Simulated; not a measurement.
# SiCs2F6, r2SCANh: a self-consistent calculation at fixed positions

Program: an electronic-structure code (development build), plane waves with its own PAW datasets. The cell is a known structure type with other elements put in, then strained and with its atoms displaced. It was generated, and needn't be a real material.

## Input

Lengths are in Å, energies in eV and positions fractional. Keys for the starting density, mixing and convergence are left out.

```yaml
crystal:
  lattice:
    - [6.212574, -0.042157, 0.001386]
    - [-3.142796, 5.37377, -0.025243]
    - [0.001116, -0.022832, 4.967118]
  atoms:
    - { symbol: Si, position: [0.996633, 0.994176, 0.007116] }
    - { symbol: Cs, position: [0.662264, 0.317477, 0.296496] }
    - { symbol: Cs, position: [0.327373, 0.69565, 0.685505] }
    - { symbol: F, position: [0.155887, 0.87042, 0.201961] }
    - { symbol: F, position: [0.137926, 0.276454, 0.203672] }
    - { symbol: F, position: [0.703554, 0.84996, 0.19722] }
    - { symbol: F, position: [0.858944, 0.137861, 0.781638] }
    - { symbol: F, position: [0.293077, 0.157252, 0.773624] }
    - { symbol: F, position: [0.854635, 0.727243, 0.799118] }
kpoints:
  mp_grid: { grid: [2, 2, 3], shift: [0, 0, 0] }
magnetization:
  spin_polarized: false
scf:
  occupations: { method: fermi_dirac }
hamiltonian:
  pseudopotentials: { kind: paw }
  xc: r2scanh
basis:
  ecutwfc: 500
```

## Result

The hybrid ran on the mesh above. Its free energy and density were then corrected to a 4×4×4 mesh, by adding the change that an r2SCAN run showed between the two meshes.

- Free energy: -16880.3795 eV per cell, -1875.5977 eV per atom (its zero depends on the PAW datasets)
- Valence electrons: 64
- k-points at the start of the run: 8
- Spin: not polarised

Electrons near each atom are the smooth valence density's integral over a sphere (radii in Å: Si 1.40, Cs 1.40, F 0.96). The spheres may overlap, only waves up to 11 Å⁻¹ are summed, and the values aren't ionic charges.

| Atom | Electrons |
|---|---|
| Si 1 | 5.08 |
| Cs 2 | 6.69 |
| Cs 3 | 6.69 |
| F 4 | 6.76 |
| F 5 | 6.76 |
| F 6 | 6.75 |
| F 7 | 6.74 |
| F 8 | 6.72 |
| F 9 | 6.78 |

Long-wave Fourier components of the smooth valence density, as the integral over the cell of the density times exp(-iG·r), in electrons:

| h k l | d, Å | Re | Im |
|---|---|---|---|
| 1 -1 0 | 5.405 | 9.25 | 0.07 |
| 0 1 0 | 5.352 | 12.0 | -0.18 |
| 1 0 0 | 5.341 | 8.68 | -0.37 |
| 0 0 1 | 4.967 | 8.25 | 0.18 |
| 1 -1 1 | 3.666 | 6.52 | 0.62 |
| 0 1 -1 | 3.658 | 5.69 | 0.64 |
| 1 -1 -1 | 3.648 | 6.54 | -0.46 |
| 1 0 -1 | 3.645 | 6.01 | 0.47 |
| 1 0 1 | 3.630 | 5.45 | 1.64 |
| 0 1 1 | 3.624 | 4.99 | 1.21 |
| 1 -2 0 | 3.112 | -0.96 | 0.81 |
| 2 -1 0 | 3.106 | -2.23 | 1.57 |
| 1 1 0 | 3.076 | -2.16 | -0.79 |
| 2 -2 0 | 2.703 | -13.2 | 0.01 |

This state isn't known to be the ground state.
